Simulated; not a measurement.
# Br2N2Hf2, revPBE0: a self-consistent calculation at fixed positions

Program: an electronic-structure code (development build), plane waves with its own PAW datasets. The cell matches entry 1532008 of the Crystallography Open Database, at 1.015 times its volume per atom.

## Input

Lengths are in Å, energies in eV and positions fractional. Keys for the starting density, mixing and convergence are left out.

```yaml
crystal:
  lattice:
    - [4.137124, 0.0, 0.0]
    - [0.0, 3.57874, 0.0]
    - [0.0, 0.0, 8.687306]
  atoms:
    - { symbol: Br, position: [0.25, 0.25, 0.3393] }
    - { symbol: Br, position: [0.75, 0.75, 0.6607] }
    - { symbol: "N", position: [0.25, 0.25, 0.959] }
    - { symbol: "N", position: [0.75, 0.75, 0.041] }
    - { symbol: Hf, position: [0.25, 0.75, 0.1] }
    - { symbol: Hf, position: [0.75, 0.25, 0.9] }
kpoints:
  mp_grid: { grid: [3, 4, 1], shift: [0, 0, 0] }
magnetization:
  spin_polarized: false
scf:
  occupations: { method: fermi_dirac }
hamiltonian:
  pseudopotentials: { kind: paw }
  xc: revpbe0
basis:
  ecutwfc: 420
```

## Result

The hybrid ran on the mesh above. Its free energy and density were then corrected to a 4×5×2 mesh, by adding the change that a revPBE run showed between the two meshes.

- Free energy: -37808.5620 eV per cell, -6301.4270 eV per atom (its zero depends on the PAW datasets)
- Valence electrons: 76
- k-points at the start of the run: 6
- Spin: not polarised

Electrons near each atom are the smooth valence density's integral over a sphere (radii in Å: Br 1.40, N 1.02, Hf 1.40). The spheres may overlap, only waves up to 11 Å⁻¹ are summed, and the values aren't ionic charges.

| Atom | Electrons |
|---|---|
| Br 1 | 6.16 |
| Br 2 | 6.16 |
| N 3 | 5.10 |
| N 4 | 5.10 |
| Hf 5 | 24.13 |
| Hf 6 | 24.13 |

Long-wave Fourier components of the smooth valence density, as its integral over the cell times exp(-iG·r), in electrons:

| h k l | d, Å | Re | Im |
|---|---|---|---|
| 0 0 1 | 8.687 | 42.1 | 0.00 |
| 0 0 2 | 4.344 | 16.4 | 0.00 |
| 1 0 1 | 3.735 | -27.5 | 0.00 |
| 1 0 -1 | 3.735 | 27.5 | 0.00 |
| 0 1 1 | 3.309 | 17.6 | 0.00 |
| 0 1 -1 | 3.309 | -17.6 | 0.00 |
| 1 0 2 | 2.996 | -24.4 | 0.00 |
| 1 0 -2 | 2.996 | 24.4 | 0.00 |
| 0 1 2 | 2.762 | 38.7 | 0.00 |
| 0 1 -2 | 2.762 | -38.7 | 0.00 |
| 1 1 0 | 2.707 | 21.1 | 0.00 |
| 1 -1 0 | 2.707 | -21.1 | 0.00 |
| 1 1 1 | 2.584 | 21.3 | 0.00 |
| 1 1 -1 | 2.584 | 21.3 | 0.00 |

This state isn't known to be the ground state.
